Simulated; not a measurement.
# Se4IMo2, PBE +U with spin-orbit coupling: a self-consistent calculation at fixed positions

Program: an electronic-structure code (development build), plane waves with its own PAW datasets. The cell is a known structure type with other elements put in, at an estimated volume. It was generated, and needn't be a real material.

## Input

Lengths are in Å, energies in eV and positions fractional. Keys for the starting density, mixing and convergence are left out.

```yaml
crystal:
  lattice:
    - [0.0, 3.641373, 0.0]
    - [3.013776, -1.820686, 6.557486]
    - [6.694229, 0.0, 0.0]
  atoms:
    - { symbol: Se, position: [0.3675, 0.735, 0.9726] }
    - { symbol: Se, position: [0.6325, 0.265, 0.0274] }
    - { symbol: I, position: [0.0, 0.0, 0.0] }
    - { symbol: Se, position: [0.8938, 0.7876, 0.4493] }
    - { symbol: Se, position: [0.1062, 0.2124, 0.5507] }
    - { symbol: Mo, position: [0.2561, 0.5122, 0.6904], spin: 2, spin_axis: [1.0, 0.0, 0.0] }
    - { symbol: Mo, position: [0.7439, 0.4878, 0.3096], spin: 2, spin_axis: [1.0, 0.0, 0.0] }
kpoints:
  mp_grid: { grid: [5, 3, 3], shift: [0.0, 0.0, 0.0] }
magnetization:
  noncollinear: true
  spin_orbit: true
scf:
  occupations: { method: fermi_dirac }
hamiltonian:
  pseudopotentials: { kind: paw_fr }
  xc: pbe
  hubbard:
    sites: [{ species: Mo, l: d, u_eff: 1.87 }]
    projectors: all-electron-ortho-atomic
basis:
  ecutwfc: 420
```

## Result

- Free energy: -39300.9590 eV per cell, -5614.4227 eV per atom (its zero depends on the PAW datasets)
- Energy extrapolated to zero smearing: -39300.8964 eV per cell
- Valence electrons: 109
- k-points at the start of the run: 45 (the crystal's symmetry wasn't imposed)
- Spin: spinor wavefunctions
- Total spin moment of the cell: about (0.0, 0.0, 0.0) μB

Electrons near each atom are the smooth valence density's integral over a sphere (radii in Å: Se 1.40, I 1.40, Mo 1.40). The spheres may overlap, only waves up to 11 Å⁻¹ are summed, and the values aren't ionic charges. The spin moments are the program's own, under a smooth weight round each atom that overlaps its neighbours', so an atom can show some of a neighbour's spin and they needn't add up to the total.

| Atom | Electrons | Spin moment (x, y, z), μB |
|---|---|---|
| Se 1 | 15.04 | 0.02, 0.00, 0.00 |
| Se 2 | 15.04 | -0.02, 0.00, 0.00 |
| I 3 | 15.17 | 0.00, 0.00, 0.00 |
| Se 4 | 15.07 | -0.04, 0.00, 0.02 |
| Se 5 | 15.07 | 0.04, 0.00, -0.02 |
| Mo 6 | 12.32 | 1.67, 0.07, -0.51 |
| Mo 7 | 12.32 | -1.67, -0.07, 0.51 |

Eigenvalues of the Hubbard occupation matrices (spin and orbital together):

- Mo 6 4d: 0.15 0.23 0.24 0.31 0.34 0.53 0.53 0.89 0.90 0.95
- Mo 7 4d: 0.15 0.23 0.24 0.31 0.34 0.53 0.53 0.89 0.90 0.95

Long-wave Fourier components of the smooth valence density, as its integral over the cell times exp(-iG·r), in electrons:

| h k l | d, Å | Re | Im |
|---|---|---|---|
| 0 1 0 | 6.558 | -5.24 | 0.00 |
| 0 0 1 | 6.083 | 6.83 | 0.00 |
| 0 1 1 | 5.838 | 16.1 | 0.00 |
| 0 1 -1 | 3.747 | 8.91 | 0.00 |
| 0 2 1 | 3.577 | 8.76 | 0.00 |
| 1 0 0 | 3.509 | 13.3 | 0.00 |
| 1 -1 0 | 3.509 | 13.3 | 0.00 |
| 0 1 2 | 3.343 | 5.27 | 0.00 |
| 0 2 0 | 3.279 | -15.7 | 0.00 |
| 1 0 1 | 3.198 | 1.37 | 0.00 |
| 1 -1 -1 | 3.198 | 1.37 | 0.00 |
| 0 0 2 | 3.041 | 37.1 | 0.00 |
| 0 2 2 | 2.919 | -41.9 | 0.00 |
| 1 0 -1 | 2.902 | -40.5 | 0.00 |

This state isn't known to be the ground state.
